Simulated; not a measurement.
# Hg2U, PBE: a self-consistent calculation at fixed positions

Program: an electronic-structure code (development build), plane waves with its own PAW datasets. The cell matches entry 1523638 of the Crystallography Open Database, at 1.038 times its volume per atom.

## Input

Lengths are in Å, energies in eV and positions fractional. Keys for the starting density, mixing and convergence are left out.

```yaml
crystal:
  lattice:
    - [2.519513, 4.363922, 0.0]
    - [-2.519513, 4.363922, 0.0]
    - [0.0, 0.0, 3.258759]
  atoms:
    - { symbol: Hg, position: [0.3333, 0.3334, 0.5] }
    - { symbol: Hg, position: [0.6666, 0.6667, 0.5] }
    - { symbol: U, position: [0.0, 0.0, 0.0] }
kpoints:
  mp_grid: { grid: [4, 4, 6], shift: [0.0, 0.0, 0.5] }
magnetization:
  spin_polarized: false
scf:
  occupations: { method: fermi_dirac }
  lower_state_search: "off"
hamiltonian:
  pseudopotentials: { kind: paw }
  xc: pbe
basis:
  ecutwfc: 420
```

## Result

- Free energy: -41716.6534 eV per cell, -13905.5511 eV per atom (its zero depends on the PAW datasets)
- Energy extrapolated to zero smearing: -41716.4696 eV per cell
- Valence electrons: 54
- k-points at the start of the run: 21
- Spin: not polarised

Electrons near each atom are the smooth valence density's integral over a sphere (radii in Å: Hg 1.40, U 1.40). The spheres may overlap, only waves up to 11 Å⁻¹ are summed, and the values aren't ionic charges.

| Atom | Electrons |
|---|---|
| Hg 1 | 18.68 |
| Hg 2 | 18.68 |
| U 3 | 10.86 |

Long-wave Fourier components of the smooth valence density, as the integral over the cell of the density times exp(-iG·r), in electrons:

| h k l | d, Å | Re | Im |
|---|---|---|---|
| 0 1 0 | 4.364 | -7.09 | 0.01 |
| 1 0 0 | 4.364 | -7.09 | -0.01 |
| 1 1 0 | 4.364 | -7.08 | 0.00 |
| 0 0 1 | 3.259 | -20.6 | 0.00 |
| 0 1 1 | 2.611 | 15.0 | 0.00 |
| 0 1 -1 | 2.611 | 15.0 | 0.00 |
| 1 0 1 | 2.611 | 15.0 | 0.00 |
| 1 0 -1 | 2.611 | 15.0 | 0.00 |
| 1 1 1 | 2.611 | 15.0 | 0.00 |
| 1 1 -1 | 2.611 | 15.0 | 0.00 |
| 1 -1 0 | 2.519 | 25.0 | 0.01 |
| 1 2 0 | 2.519 | 25.0 | -0.01 |
| 2 1 0 | 2.519 | 25.0 | 0.01 |
| 0 2 0 | 2.182 | -5.93 | 0.01 |

This state isn't known to be the ground state.
